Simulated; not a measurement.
# TlClPd4, a composed functional: a self-consistent calculation at fixed positions

Program: an electronic-structure code (development build), plane waves with its own PAW datasets. The cell is a known structure type with other elements put in, at an estimated volume. It was generated, and needn't be a real material.

## Input

Lengths are in Å, energies in eV and positions fractional. Keys for the starting density, mixing and convergence are left out.

```yaml
crystal:
  lattice:
    - [0.0, 4.19165779, 4.19165779]
    - [4.19165779, 0.0, 4.19165779]
    - [4.19165779, 4.19165779, 0.0]
  atoms:
    - { symbol: Tl, position: [0.5, 0.5, 0.5] }
    - { symbol: Cl, position: [0.0, 0.0, 0.0] }
    - { symbol: Pd, position: [0.127, 0.127, 0.127] }
    - { symbol: Pd, position: [0.619, 0.127, 0.127] }
    - { symbol: Pd, position: [0.127, 0.127, 0.619] }
    - { symbol: Pd, position: [0.127, 0.619, 0.127] }
kpoints:
  mp_grid: { grid: [4, 4, 4], shift: [0.0, 0.0, 0.0] }
magnetization:
  spin_polarized: false
scf:
  occupations: { method: gaussian, width: 0.1264 }
  lower_state_search: "off"
hamiltonian:
  pseudopotentials: { kind: paw }
  xc: { exchange: b88, correlation: pbe }
basis:
  ecutwfc: 420
```

## Result

- Free energy: -40523.6386 eV per cell, -6753.9398 eV per atom (its zero depends on the PAW datasets)
- Energy extrapolated to zero smearing: -40523.6226 eV per cell
- Valence electrons: 92
- k-points at the start of the run: 8
- Spin: not polarised

Electrons near each atom are the smooth valence density's integral over a sphere (radii in Å: Tl 1.40, Cl 1.28, Pd 1.40). The spheres may overlap, only waves up to 11 Å⁻¹ are summed, and the values aren't ionic charges.

| Atom | Electrons |
|---|---|
| Tl 1 | 11.15 |
| Cl 2 | 9.57 |
| Pd 3 | 17.84 |
| Pd 4 | 17.84 |
| Pd 5 | 17.84 |
| Pd 6 | 17.84 |

Long-wave Fourier components of the smooth valence density, as its integral over the cell times exp(-iG·r), in electrons:

| h k l | d, Å | Re | Im |
|---|---|---|---|
| 0 0 1 | 4.840 | 15.8 | -22.0 |
| 0 1 0 | 4.840 | 15.8 | -22.0 |
| 1 0 0 | 4.840 | 15.8 | -22.0 |
| 1 1 1 | 4.840 | 15.8 | 22.0 |
| 0 1 1 | 4.192 | 12.5 | 0.00 |
| 1 0 1 | 4.192 | 12.5 | 0.00 |
| 1 1 0 | 4.192 | 12.5 | 0.00 |
| 0 1 -1 | 2.964 | 10.1 | 0.00 |
| 1 0 -1 | 2.964 | 10.1 | 0.00 |
| 1 1 2 | 2.964 | 10.1 | 0.00 |
| 1 2 1 | 2.964 | 10.1 | 0.00 |
| 1 -1 0 | 2.964 | 10.1 | 0.00 |
| 2 1 1 | 2.964 | 10.1 | 0.00 |
| 0 1 2 | 2.528 | -17.2 | -14.0 |

This state isn't known to be the ground state.
